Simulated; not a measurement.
# W4Mn4Mg2, r2SCAN: a self-consistent calculation at fixed positions

Program: an electronic-structure code (development build), plane waves with its own PAW datasets. The cell is a known structure type with other elements put in, then strained and with its atoms displaced. It was generated, and needn't be a real material.

## Input

Lengths are in Å, energies in eV and positions fractional. Keys for the starting density, mixing and convergence are left out.

```yaml
crystal:
  lattice:
    - [7.07962, 0.002709, 0.001178]
    - [0.002709, 7.083828, -0.005915]
    - [0.000578, -0.002901, 3.492902]
  atoms:
    - { symbol: W, position: [0.164525, 0.650397, 0.479737] }
    - { symbol: W, position: [0.317466, 0.157669, 0.505356] }
    - { symbol: W, position: [0.795796, 0.342194, 0.511683] }
    - { symbol: W, position: [0.683449, 0.82162, 0.505243] }
    - { symbol: Mn, position: [0.372886, 0.877644, 0.989658] }
    - { symbol: Mn, position: [0.101463, 0.377774, 0.975819] }
    - { symbol: Mn, position: [0.629807, 0.108196, 0.041817] }
    - { symbol: Mn, position: [0.878379, 0.639383, 0.023948] }
    - { symbol: Mg, position: [0.996811, 0.979666, 0.963379] }
    - { symbol: Mg, position: [0.505565, 0.500256, 0.039711] }
kpoints:
  mp_grid: { grid: [3, 3, 5], shift: [0.5, 0.5, 0.0] }
magnetization:
  spin_polarized: false
scf:
  occupations: { method: fermi_dirac }
  lower_state_search: "off"
hamiltonian:
  pseudopotentials: { kind: paw }
  xc: r2scan
basis:
  ecutwfc: 500
```

## Result

- Free energy: -61047.0336 eV per cell, -6104.7034 eV per atom (its zero depends on the PAW datasets)
- Energy extrapolated to zero smearing: -61046.8072 eV per cell
- Valence electrons: 136
- k-points at the start of the run: 23
- Spin: not polarised

Electrons near each atom are the smooth valence density's integral over a sphere (radii in Å: W 1.40, Mn 1.40, Mg 1.40). The spheres may overlap, only waves up to 11 Å⁻¹ are summed, and the values aren't ionic charges.

| Atom | Electrons |
|---|---|
| W 1 | 12.15 |
| W 2 | 12.05 |
| W 3 | 12.09 |
| W 4 | 12.19 |
| Mn 5 | 14.60 |
| Mn 6 | 14.62 |
| Mn 7 | 14.65 |
| Mn 8 | 14.86 |
| Mg 9 | 9.09 |
| Mg 10 | 9.07 |

Long-wave Fourier components of the smooth valence density, as its integral over the cell times exp(-iG·r), in electrons:

| h k l | d, Å | Re | Im |
|---|---|---|---|
| 0 1 0 | 7.084 | -0.03 | 3.61 |
| 1 0 0 | 7.080 | 1.71 | 3.29 |
| 1 1 0 | 5.009 | -20.1 | 1.03 |
| 1 -1 0 | 5.006 | -18.4 | -3.06 |
| 0 2 0 | 3.542 | 1.23 | 0.92 |
| 2 0 0 | 3.540 | -4.76 | -2.58 |
| 0 0 1 | 3.493 | 25.6 | -2.27 |
| 1 2 0 | 3.169 | 1.90 | -1.04 |
| 2 1 0 | 3.167 | -13.4 | 4.50 |
| 1 -2 0 | 3.167 | -6.03 | -3.60 |
| 2 -1 0 | 3.166 | 7.96 | 1.75 |
| 0 1 -1 | 3.135 | 1.20 | 0.21 |
| 1 0 1 | 3.133 | 5.15 | 4.94 |
| 1 0 -1 | 3.132 | -1.44 | -4.02 |

This state isn't known to be the ground state.
